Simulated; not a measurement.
# F6Eu2, BLYP: a self-consistent calculation at fixed positions

Program: an electronic-structure code (development build), plane waves with its own PAW datasets. The cell is disordered. It was generated, and needn't be a real material.

## Input

Lengths are in Å, energies in eV and positions fractional. Keys for the starting density, mixing and convergence are left out.

```yaml
crystal:
  lattice:
    - [4.986659, -0.120571, 0.646515]
    - [-0.418179, 6.011029, -0.087299]
    - [-0.35557, -0.113415, 4.743361]
  atoms:
    - { symbol: F, position: [0.198333, 0.137269, 0.118966] }
    - { symbol: F, position: [0.030421, 0.561457, 0.9214] }
    - { symbol: F, position: [0.824135, 0.173779, 0.902982] }
    - { symbol: F, position: [0.742224, 0.980103, 0.19855] }
    - { symbol: F, position: [0.234372, 0.377999, 0.695601] }
    - { symbol: F, position: [0.280892, 0.54804, 0.192142] }
    - { symbol: Eu, position: [0.308333, 0.90492, 0.602467] }
    - { symbol: Eu, position: [0.75392, 0.434369, 0.430412] }
kpoints:
  mp_grid: { grid: [4, 3, 4], shift: [0.5, 0.5, 0.5] }
magnetization:
  spin_polarized: false
scf:
  occupations: { method: fermi_dirac }
  lower_state_search: "off"
hamiltonian:
  pseudopotentials: { kind: paw }
  xc: blyp
total_charge: -1
basis:
  ecutwfc: 420
```

## Result

- Free energy: -22421.6586 eV per cell, -2802.7073 eV per atom (its zero depends on the PAW datasets)
- Energy extrapolated to zero smearing: -22421.2298 eV per cell
- Valence electrons: 77
- k-points at the start of the run: 24
- Spin: not polarised

Electrons near each atom are the smooth valence density's integral over a sphere (radii in Å: F 0.96, Eu 1.40). The spheres may overlap, only waves up to 11 Å⁻¹ are summed, and the values aren't ionic charges.

| Atom | Electrons |
|---|---|
| F 1 | 6.63 |
| F 2 | 6.67 |
| F 3 | 6.64 |
| F 4 | 6.62 |
| F 5 | 6.65 |
| F 6 | 6.65 |
| Eu 7 | 14.53 |
| Eu 8 | 14.51 |

Long-wave Fourier components of the smooth valence density, as its integral over the cell times exp(-iG·r), in electrons:

| h k l | d, Å | Re | Im |
|---|---|---|---|
| 0 1 0 | 5.997 | -4.56 | -8.21 |
| 1 0 0 | 5.001 | 6.07 | -7.24 |
| 0 0 1 | 4.749 | -3.85 | -1.57 |
| 1 -1 0 | 4.029 | -14.9 | 1.23 |
| 0 1 -1 | 3.775 | 3.93 | -6.24 |
| 1 1 0 | 3.676 | 1.87 | -7.87 |
| 0 1 1 | 3.673 | 3.22 | -2.68 |
| 1 0 1 | 3.536 | 21.0 | 1.93 |
| 1 0 -1 | 3.358 | 1.02 | -3.14 |
| 1 -1 1 | 3.168 | 8.10 | 8.21 |
| 0 2 0 | 2.998 | 20.1 | 5.98 |
| 1 -1 -1 | 2.985 | 2.67 | 23.1 |
| 1 1 1 | 2.937 | -1.25 | 14.1 |
| 1 1 -1 | 2.878 | -7.81 | 19.1 |

This state isn't known to be the ground state.
